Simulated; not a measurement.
# Ni2Y2Sb4, PBEsol with spin-orbit coupling: a self-consistent calculation at fixed positions

Program: an electronic-structure code (development build), plane waves with its own PAW datasets. The cell is a known structure type with other elements put in, at an estimated volume. It was generated, and needn't be a real material.

## Input

Lengths are in Å, energies in eV and positions fractional. Keys for the starting density, mixing and convergence are left out.

```yaml
crystal:
  lattice:
    - [4.430781, 0.0, 0.0]
    - [2.215391, -5.349548, 0.0]
    - [0.0, 0.0, -7.495528]
  atoms:
    - { symbol: Ni, position: [0.78756, 0.42488, 0.75] }
    - { symbol: Ni, position: [0.21244, 0.57512, 0.25] }
    - { symbol: "Y", position: [0.06858, 0.86284, 0.75] }
    - { symbol: "Y", position: [0.93142, 0.13716, 0.25] }
    - { symbol: Sb, position: [0.35706, 0.28588, 0.95022] }
    - { symbol: Sb, position: [0.64294, 0.71412, 0.45022] }
    - { symbol: Sb, position: [0.64294, 0.71412, 0.04978] }
    - { symbol: Sb, position: [0.35706, 0.28588, 0.54978] }
kpoints:
  mp_grid: { grid: [5, 4, 3], shift: [0.5, 0.5, 0.5] }
magnetization:
  noncollinear: true
  spin_orbit: true
scf:
  occupations: { method: fermi_dirac, width: 0.1024 }
hamiltonian:
  pseudopotentials: { kind: paw_fr }
  xc: pbesol
basis:
  ecutwfc: 420
```

## Result

- Free energy: -44847.5807 eV per cell, -5605.9476 eV per atom (its zero depends on the PAW datasets)
- Energy extrapolated to zero smearing: -44847.4570 eV per cell
- Valence electrons: 118
- k-points at the start of the run: 20
- Spin: spinor wavefunctions, with every site's spin moment under 0.01 μB

Electrons near each atom are the smooth valence density's integral over a sphere (radii in Å: Ni 1.38, Y 1.40, Sb 1.40). The spheres may overlap, only waves up to 11 Å⁻¹ are summed, and the values aren't ionic charges.

| Atom | Electrons |
|---|---|
| Ni 1 | 17.57 |
| Ni 2 | 17.57 |
| Y 3 | 8.83 |
| Y 4 | 8.83 |
| Sb 5 | 13.16 |
| Sb 6 | 13.16 |
| Sb 7 | 13.16 |
| Sb 8 | 13.16 |

Long-wave Fourier components of the smooth valence density, as its integral over the cell times exp(-iG·r), in electrons:

| h k l | d, Å | Re | Im |
|---|---|---|---|
| 0 1 0 | 5.349 | -29.4 | 0.00 |
| 0 1 1 | 4.354 | 16.7 | 0.00 |
| 0 1 -1 | 4.354 | -16.7 | 0.00 |
| 1 0 0 | 4.094 | -7.47 | 0.00 |
| 1 1 0 | 4.094 | -7.47 | 0.00 |
| 0 0 2 | 3.748 | -9.13 | 0.00 |
| 1 0 1 | 3.593 | -13.7 | 0.00 |
| 1 0 -1 | 3.593 | 13.7 | 0.00 |
| 1 1 1 | 3.593 | 13.7 | 0.00 |
| 1 1 -1 | 3.593 | -13.7 | 0.00 |
| 0 1 2 | 3.070 | 11.1 | 0.00 |
| 0 1 -2 | 3.070 | 11.1 | 0.00 |
| 1 2 0 | 2.778 | 15.5 | 0.00 |
| 1 -1 0 | 2.778 | 15.5 | 0.00 |

This state isn't known to be the ground state.
